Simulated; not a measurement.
# SnH6K2C6, PBE: a self-consistent calculation at fixed positions

Program: an electronic-structure code (development build), plane waves with its own PAW datasets. The cell is a slab in vacuum. It was generated, and needn't be a real material.

## Input

Lengths are in Å, energies in eV and positions fractional. Keys for the starting density, mixing and convergence are left out.

```yaml
crystal:
  lattice:
    - [5.584487, 0.0, 0.0]
    - [1.909067, -5.248152, 0.0]
    - [0.0, 0.0, 12.108697]
  atoms:
    - { symbol: Sn, position: [0.117009, 0.128165, 0.209937] }
    - { symbol: H, position: [0.982064, 0.53164, 0.317975] }
    - { symbol: H, position: [0.434383, 0.315353, 0.122799] }
    - { symbol: H, position: [0.473197, 0.023852, 0.363837] }
    - { symbol: H, position: [0.293078, 0.695402, 0.095182] }
    - { symbol: H, position: [0.814084, 0.948385, 0.290162] }
    - { symbol: H, position: [0.819051, 0.241543, 0.064677] }
    - { symbol: K, position: [0.50081, 0.497184, 0.335158] }
    - { symbol: K, position: [0.748087, 0.770041, 0.093018] }
    - { symbol: C, position: [0.986446, 0.376351, 0.334755] }
    - { symbol: C, position: [0.251893, 0.372805, 0.130198] }
    - { symbol: C, position: [0.479774, 0.970991, 0.282644] }
    - { symbol: C, position: [0.263742, 0.864438, 0.086517] }
    - { symbol: C, position: [0.004834, 0.86363, 0.296107] }
    - { symbol: C, position: [0.778575, 0.304188, 0.134315] }
kpoints:
  mp_grid: { grid: [4, 4, 1], shift: [0.5, 0.5, 0.0] }
magnetization:
  spin_polarized: false
scf:
  occupations: { method: fermi_dirac }
  lower_state_search: "off"
hamiltonian:
  pseudopotentials: { kind: paw }
  xc: pbe
basis:
  ecutwfc: 420
```

## Result

- Free energy: -10670.2129 eV per cell, -711.3475 eV per atom (its zero depends on the PAW datasets)
- Energy extrapolated to zero smearing: -10670.0211 eV per cell
- Valence electrons: 62
- k-points at the start of the run: 8
- Spin: not polarised

Electrons near each atom are the smooth valence density's integral over a sphere (radii in Å: Sn 1.40, H 0.66, K 1.40, C 1.06). The spheres may overlap, only waves up to 11 Å⁻¹ are summed, and the values aren't ionic charges.

| Atom | Electrons |
|---|---|
| Sn 1 | 13.37 |
| H 2 | 1.19 |
| H 3 | 1.05 |
| H 4 | 0.96 |
| H 5 | 1.14 |
| H 6 | 0.99 |
| H 7 | 1.14 |
| K 8 | 7.92 |
| K 9 | 7.94 |
| C 10 | 3.96 |
| C 11 | 3.84 |
| C 12 | 3.79 |
| C 13 | 3.90 |
| C 14 | 3.75 |
| C 15 | 3.99 |

Long-wave Fourier components of the smooth valence density, as its integral over the cell times exp(-iG·r), in electrons:

| h k l | d, Å | Re | Im |
|---|---|---|---|
| 0 0 1 | 12.109 | 11.9 | -47.9 |
| 0 0 2 | 6.054 | -18.6 | -10.2 |
| 0 1 0 | 5.248 | 3.68 | -4.02 |
| 1 0 0 | 5.248 | 4.72 | -3.87 |
| 0 1 1 | 4.815 | -1.01 | -1.98 |
| 0 1 -1 | 4.815 | 10.6 | 5.80 |
| 1 0 1 | 4.815 | -1.60 | -4.31 |
| 1 0 -1 | 4.815 | 8.00 | 5.38 |
| 1 1 0 | 4.574 | 0.20 | -11.3 |
| 1 1 1 | 4.279 | -13.2 | -3.36 |
| 1 1 -1 | 4.279 | 6.47 | -1.83 |
| 0 0 3 | 4.036 | 1.76 | -3.14 |
| 0 1 2 | 3.966 | -5.89 | 1.49 |
| 0 1 -2 | 3.966 | -4.17 | 15.0 |

This state isn't known to be the ground state.
